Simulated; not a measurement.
# V2Te2, a composed functional: a self-consistent calculation at fixed positions

Program: an electronic-structure code (development build), plane waves with its own PAW datasets. The cell is strained, with displaced atoms. It was generated, and needn't be a real material.

## Input

Lengths are in Å, energies in eV and positions fractional. Keys for the starting density, mixing and convergence are left out.

```yaml
crystal:
  lattice:
    - [1.925997, 3.37294, 0.098738]
    - [-1.854044, 3.331398, 0.10751]
    - [-0.013631, 0.18505, 5.945934]
  atoms:
    - { symbol: V, position: [0.988502, 0.000883, 0.011395] }
    - { symbol: V, position: [0.953753, 0.047218, 0.524525] }
    - { symbol: Te, position: [0.327504, 0.261574, 0.252937] }
    - { symbol: Te, position: [0.704977, 0.663734, 0.734294] }
kpoints:
  mp_grid: { grid: [5, 6, 3], shift: [0.0, 0.5, 0.0] }
magnetization:
  spin_polarized: false
scf:
  occupations: { method: cold, width: 0.106 }
  lower_state_search: "off"
hamiltonian:
  pseudopotentials: { kind: paw }
  xc: { exchange: r2scan, correlation: pbe }
basis:
  ecutwfc: 500
```

## Result

- Free energy: -19821.3347 eV per cell, -4955.3337 eV per atom (its zero depends on the PAW datasets)
- Energy extrapolated to zero smearing: -19821.3350 eV per cell
- Valence electrons: 58
- k-points at the start of the run: 45
- Spin: not polarised

Electrons near each atom are the smooth valence density's integral over a sphere (radii in Å: V 1.40, Te 1.40). The spheres may overlap, only waves up to 11 Å⁻¹ are summed, and the values aren't ionic charges.

| Atom | Electrons |
|---|---|
| V 1 | 12.27 |
| V 2 | 12.60 |
| Te 3 | 14.45 |
| Te 4 | 14.53 |

Long-wave Fourier components of the smooth valence density, as the integral over the cell of the density times exp(-iG·r), in electrons:

| h k l | d, Å | Re | Im |
|---|---|---|---|
| 0 0 1 | 5.937 | -1.51 | 0.88 |
| 1 1 0 | 3.347 | 2.35 | -1.56 |
| 1 0 0 | 3.322 | 9.95 | 4.05 |
| 0 1 0 | 3.260 | 11.4 | -4.12 |
| 1 1 1 | 2.996 | 12.7 | 3.54 |
| 0 0 2 | 2.969 | -2.40 | -5.28 |
| 1 0 1 | 2.932 | -16.6 | -0.09 |
| 0 1 1 | 2.901 | -15.6 | -1.67 |
| 1 0 -1 | 2.868 | 17.6 | -4.81 |
| 1 1 -1 | 2.841 | -10.5 | -1.07 |
| 0 1 -1 | 2.817 | 16.9 | 4.99 |
| 1 1 2 | 2.292 | 22.4 | -0.53 |
| 1 0 2 | 2.243 | 19.7 | -0.74 |
| 0 1 2 | 2.234 | 17.1 | -2.89 |

This state isn't known to be the ground state.
